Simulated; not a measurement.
# YSi2Rh2, PBEsol: a self-consistent calculation at fixed positions

Program: an electronic-structure code (development build), plane waves with its own PAW datasets. The cell is disordered. It was generated, and needn't be a real material.

## Input

Lengths are in Å, energies in eV and positions fractional. Keys for the starting density, mixing and convergence are left out.

```yaml
crystal:
  lattice:
    - [4.52198, 0.603049, -0.022596]
    - [-0.22929, 4.704247, -0.827648]
    - [0.645015, -0.098502, 4.241705]
  atoms:
    - { symbol: "Y", position: [0.617745, 0.134972, 0.34693] }
    - { symbol: Si, position: [0.622092, 0.559695, 0.928735] }
    - { symbol: Si, position: [0.059032, 0.300441, 0.681008] }
    - { symbol: Rh, position: [0.131833, 0.511811, 0.214441] }
    - { symbol: Rh, position: [0.045007, 0.825852, 0.794564] }
kpoints:
  mp_grid: { grid: [4, 4, 4], shift: [0.5, 0.5, 0.5] }
magnetization:
  spin_polarized: false
scf:
  occupations: { method: fermi_dirac }
  lower_state_search: "off"
hamiltonian:
  pseudopotentials: { kind: paw }
  xc: pbesol
basis:
  ecutwfc: 420
```

## Result

- Free energy: -17717.6026 eV per cell, -3543.5205 eV per atom (its zero depends on the PAW datasets)
- Energy extrapolated to zero smearing: -17717.5468 eV per cell
- Valence electrons: 53
- k-points at the start of the run: 32
- Spin: not polarised

Electrons near each atom are the smooth valence density's integral over a sphere (radii in Å: Y 1.40, Si 1.40, Rh 1.40). The spheres may overlap, only waves up to 11 Å⁻¹ are summed, and the values aren't ionic charges.

| Atom | Electrons |
|---|---|
| Y 1 | 8.98 |
| Si 2 | 3.56 |
| Si 3 | 4.00 |
| Rh 4 | 16.48 |
| Rh 5 | 16.40 |

Long-wave Fourier components of the smooth valence density, as its integral over the cell times exp(-iG·r), in electrons:

| h k l | d, Å | Re | Im |
|---|---|---|---|
| 0 1 0 | 4.653 | -5.30 | 6.15 |
| 1 0 0 | 4.486 | 17.4 | -8.05 |
| 0 0 1 | 4.149 | 3.47 | -3.28 |
| 0 1 -1 | 3.493 | 7.55 | -5.64 |
| 1 1 0 | 3.433 | 0.60 | 21.4 |
| 1 0 1 | 3.326 | 3.78 | 3.42 |
| 1 -1 0 | 3.059 | -9.95 | -3.10 |
| 1 0 -1 | 2.827 | 7.32 | -9.77 |
| 1 -1 1 | 2.825 | 17.7 | 11.8 |
| 0 1 1 | 2.811 | -13.6 | 16.4 |
| 1 1 -1 | 2.692 | -4.33 | -11.2 |
| 1 1 1 | 2.600 | 5.65 | 12.3 |
| 0 2 0 | 2.327 | 2.81 | 1.88 |
| 0 2 -1 | 2.246 | 11.2 | 15.0 |

This state isn't known to be the ground state.
